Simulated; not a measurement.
# As4Pr2W2, PBE: a self-consistent calculation at fixed positions

Program: an electronic-structure code (development build), plane waves with its own PAW datasets. The cell is a known structure type with other elements put in, at an estimated volume. It was generated, and needn't be a real material.

## Input

Lengths are in Å, energies in eV and positions fractional. Keys for the starting density, mixing and convergence are left out.

```yaml
crystal:
  lattice:
    - [1.94354532, 1.12210691, 7.04202733]
    - [-1.94354633, 3.36632173, 0.0]
    - [5.83063798, -1.12210691, -7.04202733]
  atoms:
    - { symbol: As, position: [0.46842, 0.76579, 0.76579] }
    - { symbol: As, position: [0.96842, 0.76579, 0.26579] }
    - { symbol: As, position: [0.03158, 0.23421, 0.73421] }
    - { symbol: As, position: [0.53158, 0.23421, 0.23421] }
    - { symbol: Pr, position: [0.0, 0.5, 0.5], spin: 2.0 }
    - { symbol: Pr, position: [0.5, 0.5, 0.0], spin: 2.0 }
    - { symbol: W, position: [0.0, 0.0, 0.0], spin: 1.0 }
    - { symbol: W, position: [0.5, 0.0, 0.5], spin: 1.0 }
kpoints:
  mp_grid: { grid: [3, 5, 3], shift: [0.0, 0.0, 0.5] }
magnetization:
  spin_polarized: true
scf:
  occupations: { method: fermi_dirac }
hamiltonian:
  pseudopotentials: { kind: paw }
  xc: pbe
basis:
  ecutwfc: 420
```

## Result

- Free energy: -54058.9356 eV per cell, -6757.3670 eV per atom (its zero depends on the PAW datasets)
- Energy extrapolated to zero smearing: -54058.7217 eV per cell
- Valence electrons: 114
- k-points at the start of the run: 23 (the crystal's symmetry wasn't imposed)
- Spin: collinear
- Total spin moment of the cell: about 0.0 μB

Electrons near each atom are the smooth valence density's integral over a sphere (radii in Å: As 1.40, Pr 1.40, W 1.40). The spheres may overlap, only waves up to 11 Å⁻¹ are summed, and the values aren't ionic charges. The spin moments are the program's own, from other spheres that don't overlap.

| Atom | Electrons | Spin moment, μB |
|---|---|---|
| As 1 | 14.25 | 0.00 |
| As 2 | 14.25 | 0.00 |
| As 3 | 14.25 | 0.00 |
| As 4 | 14.25 | 0.00 |
| Pr 5 | 10.87 | -1.75 |
| Pr 6 | 10.87 | 1.75 |
| W 7 | 11.74 | 1.35 |
| W 8 | 11.74 | -1.35 |

Long-wave Fourier components of the smooth valence density, as its integral over the cell times exp(-iG·r), in electrons:

| h k l | d, Å | Re | Im |
|---|---|---|---|
| 1 0 -1 | 7.042 | -13.6 | 0.00 |
| 2 0 -2 | 3.521 | -5.84 | 0.00 |
| 0 1 0 | 3.324 | 7.44 | 0.00 |
| 0 1 -2 | 3.324 | 7.44 | 0.00 |
| 1 0 1 | 3.324 | 7.44 | 0.00 |
| 1 1 -1 | 3.207 | -13.4 | 0.00 |
| 1 -1 1 | 3.207 | -13.4 | 0.00 |
| 0 0 2 | 3.207 | -13.4 | 0.00 |
| 1 -1 -1 | 2.839 | 59.4 | 0.00 |
| 1 1 -3 | 2.839 | 59.4 | 0.00 |
| 2 0 0 | 2.839 | 59.4 | 0.00 |
| 2 1 -2 | 2.633 | 20.7 | 0.00 |
| 2 -1 0 | 2.633 | 20.7 | 0.00 |
| 1 0 -3 | 2.633 | 20.7 | 0.00 |

This state isn't known to be the ground state. An open f shell has many self-consistent states, and a run often ends in a higher one.
